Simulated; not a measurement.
# Hf2Co2O6, r2SCAN +U: a self-consistent calculation at fixed positions

Program: an electronic-structure code (development build), plane waves with its own PAW datasets. The cell is a known structure type with other elements put in, then strained and with its atoms displaced. It was generated, and needn't be a real material.

## Input

Lengths are in Å, energies in eV and positions fractional. Keys for the starting density, mixing and convergence are left out.

```yaml
crystal:
  lattice:
    - [2.414748, 4.313496, 0.003199]
    - [-2.603794, 4.422642, -0.005963]
    - [0.070616, -2.91337, 4.339844]
  atoms:
    - { symbol: Hf, position: [0.005752, 0.981381, 0.988912] }
    - { symbol: Hf, position: [0.506672, 0.497396, 0.511719] }
    - { symbol: Co, position: [0.23812, 0.220704, 0.674645], spin: 3.0 }
    - { symbol: Co, position: [0.739799, 0.694604, 0.179295], spin: 3.0 }
    - { symbol: O, position: [0.398648, 0.523095, 0.86466] }
    - { symbol: O, position: [0.936102, 0.389225, 0.849317] }
    - { symbol: O, position: [0.514265, 0.932708, 0.833181] }
    - { symbol: O, position: [0.431233, 0.017526, 0.36495] }
    - { symbol: O, position: [0.027162, 0.907161, 0.34892] }
    - { symbol: O, position: [0.874009, 0.454716, 0.361673] }
kpoints:
  mp_grid: { grid: [5, 4, 4], shift: [0.5, 0.5, 0.5] }
magnetization:
  spin_polarized: true
scf:
  occupations: { method: fermi_dirac }
hamiltonian:
  pseudopotentials: { kind: paw }
  xc: r2scan
  hubbard:
    projectors: all-electron-ortho-atomic
    sites:
      - { species: Co, l: d, u_eff: 5.04 }
      - { species: O, l: p, u_eff: 5.42 }
    double_counting: amf
basis:
  ecutwfc: 500
```

## Result

- Free energy: -45148.7821 eV per cell, -4514.8782 eV per atom (its zero depends on the PAW datasets)
- Energy extrapolated to zero smearing: -45148.7691 eV per cell
- Valence electrons: 122
- k-points at the start of the run: 40
- Spin: collinear
- Total spin moment of the cell: about 2.0 μB

Electrons near each atom are the smooth valence density's integral over a sphere (radii in Å: Hf 1.40, Co 1.39, O 0.95). The spheres may overlap, only waves up to 11 Å⁻¹ are summed, and the values aren't ionic charges. The spin moments are the program's own, from other spheres that don't overlap.

| Atom | Electrons | Spin moment, μB |
|---|---|---|
| Hf 1 | 24.08 | 0.04 |
| Hf 2 | 24.23 | 0.03 |
| Co 3 | 19.29 | 0.68 |
| Co 4 | 18.88 | 0.74 |
| O 5 | 5.98 | 0.02 |
| O 6 | 5.95 | 0.01 |
| O 7 | 5.97 | 0.02 |
| O 8 | 5.91 | 0.00 |
| O 9 | 5.90 | 0.04 |
| O 10 | 6.02 | 0.01 |

Long-wave Fourier components of the smooth valence density, as its integral over the cell times exp(-iG·r), in electrons:

| h k l | d, Å | Re | Im |
|---|---|---|---|
| 0 0 1 | 4.339 | -1.17 | 3.32 |
| 0 1 0 | 4.191 | -2.26 | 1.86 |
| 1 1 -1 | 4.139 | 3.51 | 0.88 |
| 1 0 0 | 4.060 | -0.38 | 0.18 |
| 0 1 -1 | 3.669 | 5.01 | 13.7 |
| 1 1 0 | 3.624 | 7.69 | -15.7 |
| 1 0 -1 | 3.565 | 7.79 | 14.8 |
| 0 1 1 | 2.619 | 44.7 | 11.5 |
| 1 1 -2 | 2.610 | 46.3 | -6.03 |
| 1 0 1 | 2.592 | 48.0 | 3.74 |
| 1 2 -1 | 2.566 | 44.1 | 7.86 |
| 1 -1 0 | 2.507 | 44.0 | -8.42 |
| 2 1 -1 | 2.471 | 43.2 | -1.26 |
| 0 1 -2 | 2.248 | 0.96 | -4.18 |

This state isn't known to be the ground state.
